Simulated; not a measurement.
# In2Si2O7, PBE: a self-consistent calculation at fixed positions

Program: an electronic-structure code (development build), plane waves with its own PAW datasets. The cell is disordered. It was generated, and needn't be a real material.

## Input

Lengths are in Å, energies in eV and positions fractional. Keys for the starting density, mixing and convergence are left out.

```yaml
crystal:
  lattice:
    - [4.87833, -0.555169, 0.27983]
    - [-0.960652, 6.104434, 0.376784]
    - [0.342804, 0.049019, 5.043712]
  atoms:
    - { symbol: In, position: [0.937345, 0.035788, 0.589468] }
    - { symbol: In, position: [0.569008, 0.051, 0.134852] }
    - { symbol: Si, position: [0.512123, 0.27729, 0.617473] }
    - { symbol: Si, position: [0.699709, 0.631077, 0.256843] }
    - { symbol: O, position: [0.029504, 0.421431, 0.253484] }
    - { symbol: O, position: [0.702559, 0.627021, 0.754099] }
    - { symbol: O, position: [0.89784, 0.395076, 0.848082] }
    - { symbol: O, position: [0.379092, 0.389185, 0.033626] }
    - { symbol: O, position: [0.167113, 0.675661, 0.931256] }
    - { symbol: O, position: [0.22587, 0.529983, 0.562222] }
    - { symbol: O, position: [0.051048, 0.945467, 0.055955] }
kpoints:
  mp_grid: { grid: [4, 3, 4], shift: [0.0, 0.5, 0.5] }
magnetization:
  spin_polarized: false
scf:
  occupations: { method: fermi_dirac }
  lower_state_search: "off"
hamiltonian:
  pseudopotentials: { kind: paw }
  xc: pbe
basis:
  ecutwfc: 420
```

## Result

- Free energy: -16414.5562 eV per cell, -1492.2324 eV per atom (its zero depends on the PAW datasets)
- Energy extrapolated to zero smearing: -16414.4283 eV per cell
- Valence electrons: 76
- k-points at the start of the run: 24
- Spin: not polarised

Electrons near each atom are the smooth valence density's integral over a sphere (radii in Å: In 1.40, Si 1.40, O 0.95). The spheres may overlap, only waves up to 11 Å⁻¹ are summed, and the values aren't ionic charges.

| Atom | Electrons |
|---|---|
| In 1 | 11.28 |
| In 2 | 11.28 |
| Si 3 | 2.94 |
| Si 4 | 2.74 |
| O 5 | 5.27 |
| O 6 | 5.35 |
| O 7 | 5.31 |
| O 8 | 5.34 |
| O 9 | 5.21 |
| O 10 | 5.25 |
| O 11 | 5.39 |

Long-wave Fourier components of the smooth valence density, as its integral over the cell times exp(-iG·r), in electrons:

| h k l | d, Å | Re | Im |
|---|---|---|---|
| 0 1 0 | 5.948 | -1.37 | -4.32 |
| 0 0 1 | 4.994 | 9.53 | 2.70 |
| 1 0 0 | 4.697 | 9.65 | 2.39 |
| 1 -1 0 | 4.297 | -1.85 | 6.58 |
| 0 1 1 | 4.019 | -5.05 | -5.71 |
| 1 0 1 | 3.697 | -9.62 | 4.22 |
| 0 1 -1 | 3.656 | 4.03 | 7.46 |
| 1 -1 1 | 3.363 | -7.36 | -1.33 |
| 1 1 0 | 3.278 | 1.94 | 10.2 |
| 1 0 -1 | 3.200 | -2.55 | -9.13 |
| 1 -1 -1 | 3.162 | -8.84 | -16.5 |
| 0 2 0 | 2.974 | 20.4 | -2.98 |
| 1 1 1 | 2.956 | 1.57 | 11.8 |
| 1 -2 0 | 2.893 | 1.46 | -4.87 |

This state isn't known to be the ground state.
